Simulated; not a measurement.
# Mo2Bi3Sb, PBE: a self-consistent calculation at fixed positions

Program: an electronic-structure code (development build), plane waves with its own PAW datasets. The cell is a crystal's, with a point defect. It was generated, and needn't be a real material.

## Input

Lengths are in Å, energies in eV and positions fractional. Keys for the starting density, mixing and convergence are left out.

```yaml
crystal:
  lattice:
    - [-3.162576, 3.179311, 2.73424]
    - [3.161021, -3.176995, 2.729714]
    - [3.165605, 3.180024, -2.731532]
  atoms:
    - { symbol: Mo, position: [0.254011, 0.242515, 0.987206] }
    - { symbol: Mo, position: [0.761217, 0.749189, 0.002752] }
    - { symbol: Bi, position: [0.661262, 0.200303, 0.812531] }
    - { symbol: Bi, position: [0.150537, 0.337636, 0.507152] }
    - { symbol: Sb, position: [0.35273, 0.837134, 0.202386] }
    - { symbol: Bi, position: [0.837251, 0.665954, 0.493132] }
kpoints:
  mp_grid: { grid: [4, 4, 4], shift: [0.5, 0.5, 0.5] }
magnetization:
  spin_polarized: false
scf:
  occupations: { method: cold, width: 0.1254 }
  lower_state_search: "off"
hamiltonian:
  pseudopotentials: { kind: paw }
  xc: pbe
basis:
  ecutwfc: 420
```

## Result

- Free energy: -53580.2466 eV per cell, -8930.0411 eV per atom (its zero depends on the PAW datasets)
- Energy extrapolated to zero smearing: -53580.2443 eV per cell
- Valence electrons: 88
- k-points at the start of the run: 32
- Spin: not polarised

Electrons near each atom are the smooth valence density's integral over a sphere (radii in Å: Mo 1.40, Bi 1.40, Sb 1.40). The spheres may overlap, only waves up to 11 Å⁻¹ are summed, and the values aren't ionic charges.

| Atom | Electrons |
|---|---|
| Mo 1 | 13.18 |
| Mo 2 | 13.22 |
| Bi 3 | 13.31 |
| Bi 4 | 13.23 |
| Sb 5 | 13.44 |
| Bi 6 | 13.27 |

Long-wave Fourier components of the smooth valence density, as its integral over the cell times exp(-iG·r), in electrons:

| h k l | d, Å | Re | Im |
|---|---|---|---|
| 0 0 1 | 4.487 | 6.91 | -0.20 |
| 1 -1 0 | 4.483 | 8.49 | -2.64 |
| 1 0 0 | 4.146 | -0.18 | 0.43 |
| 0 1 -1 | 4.143 | -5.93 | 1.43 |
| 1 0 -1 | 4.136 | -0.30 | -0.92 |
| 0 1 0 | 4.134 | -1.33 | -0.33 |
| 1 -1 1 | 3.180 | 5.58 | -0.28 |
| 1 -1 -1 | 3.163 | 1.30 | -3.94 |
| 1 1 -1 | 2.732 | 14.9 | -0.35 |
| 1 0 1 | 2.522 | -19.1 | 1.27 |
| 2 -1 0 | 2.521 | 22.6 | 2.22 |
| 0 1 -2 | 2.521 | -19.2 | -0.12 |
| 1 -2 1 | 2.519 | 23.5 | 3.11 |
| 1 0 -2 | 2.515 | 20.3 | 1.43 |

This state isn't known to be the ground state.
